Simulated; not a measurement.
# O8Zn4Sr4, PBE: a self-consistent calculation at fixed positions

Program: an electronic-structure code (development build), plane waves with its own PAW datasets. The cell is strained, with displaced atoms. It was generated, and needn't be a real material.

## Input

Lengths are in Å, energies in eV and positions fractional. Keys for the starting density, mixing and convergence are left out.

```yaml
crystal:
  lattice:
    - [3.351214, -0.000314, -0.005026]
    - [-0.000547, 5.900623, 0.013239]
    - [-0.017057, 0.025776, 11.409419]
  atoms:
    - { symbol: O, position: [0.301407, 0.253364, 0.452775] }
    - { symbol: O, position: [0.787319, 0.25439, 0.969973] }
    - { symbol: O, position: [0.818523, 0.756118, 0.544842] }
    - { symbol: O, position: [0.259577, 0.744671, 0.034207] }
    - { symbol: Zn, position: [0.193934, 0.808025, 0.62342] }
    - { symbol: Zn, position: [0.724598, 0.701151, 0.166156] }
    - { symbol: Zn, position: [0.699567, 0.222698, 0.366261] }
    - { symbol: Zn, position: [0.201077, 0.288701, 0.867895] }
    - { symbol: O, position: [0.272874, 0.027558, 0.745077] }
    - { symbol: O, position: [0.733175, 0.441221, 0.224879] }
    - { symbol: O, position: [0.762919, 0.028635, 0.267597] }
    - { symbol: O, position: [0.277111, 0.524427, 0.768311] }
    - { symbol: Sr, position: [0.208314, 0.186765, 0.136936] }
    - { symbol: Sr, position: [0.662573, 0.315308, 0.614096] }
    - { symbol: Sr, position: [0.801197, 0.80844, 0.872647] }
    - { symbol: Sr, position: [0.259391, 0.683548, 0.389438] }
kpoints:
  mp_grid: { grid: [5, 3, 2], shift: [0.5, 0.5, 0.5] }
magnetization:
  spin_polarized: false
scf:
  occupations: { method: fermi_dirac }
  lower_state_search: "off"
hamiltonian:
  pseudopotentials: { kind: paw }
  xc: pbe
basis:
  ecutwfc: 420
```

## Result

- Free energy: -31999.1255 eV per cell, -1999.9453 eV per atom (its zero depends on the PAW datasets)
- Energy extrapolated to zero smearing: -31999.1254 eV per cell
- Valence electrons: 136
- k-points at the start of the run: 15
- Spin: not polarised

Electrons near each atom are the smooth valence density's integral over a sphere (radii in Å: O 0.95, Zn 1.40, Sr 1.40). The spheres may overlap, only waves up to 11 Å⁻¹ are summed, and the values aren't ionic charges.

| Atom | Electrons |
|---|---|
| O 1 | 5.80 |
| O 2 | 5.64 |
| O 3 | 5.86 |
| O 4 | 5.54 |
| Zn 5 | 12.71 |
| Zn 6 | 12.03 |
| Zn 7 | 13.34 |
| Zn 8 | 12.09 |
| O 9 | 5.67 |
| O 10 | 5.80 |
| O 11 | 5.83 |
| O 12 | 5.67 |
| Sr 13 | 8.23 |
| Sr 14 | 8.18 |
| Sr 15 | 8.12 |
| Sr 16 | 8.15 |

Long-wave Fourier components of the smooth valence density, as the integral over the cell of the density times exp(-iG·r), in electrons:

| h k l | d, Å | Re | Im |
|---|---|---|---|
| 0 0 1 | 11.409 | -2.74 | -2.32 |
| 0 1 0 | 5.901 | -0.59 | -3.95 |
| 0 0 2 | 5.705 | -8.27 | 1.58 |
| 0 1 1 | 5.251 | -5.16 | -0.15 |
| 0 1 -1 | 5.231 | 2.07 | -3.31 |
| 0 1 2 | 4.111 | 21.5 | 0.52 |
| 0 1 -2 | 4.092 | -22.3 | 1.99 |
| 0 0 3 | 3.803 | -6.12 | 6.50 |
| 1 0 0 | 3.351 | 1.23 | -0.69 |
| 1 0 -1 | 3.218 | -21.4 | -6.05 |
| 1 0 1 | 3.213 | 31.6 | 5.42 |
| 0 1 3 | 3.203 | 4.62 | -2.08 |
| 0 1 -3 | 3.190 | 10.9 | -3.92 |
| 0 2 0 | 2.950 | -42.7 | 0.65 |

This state isn't known to be the ground state.
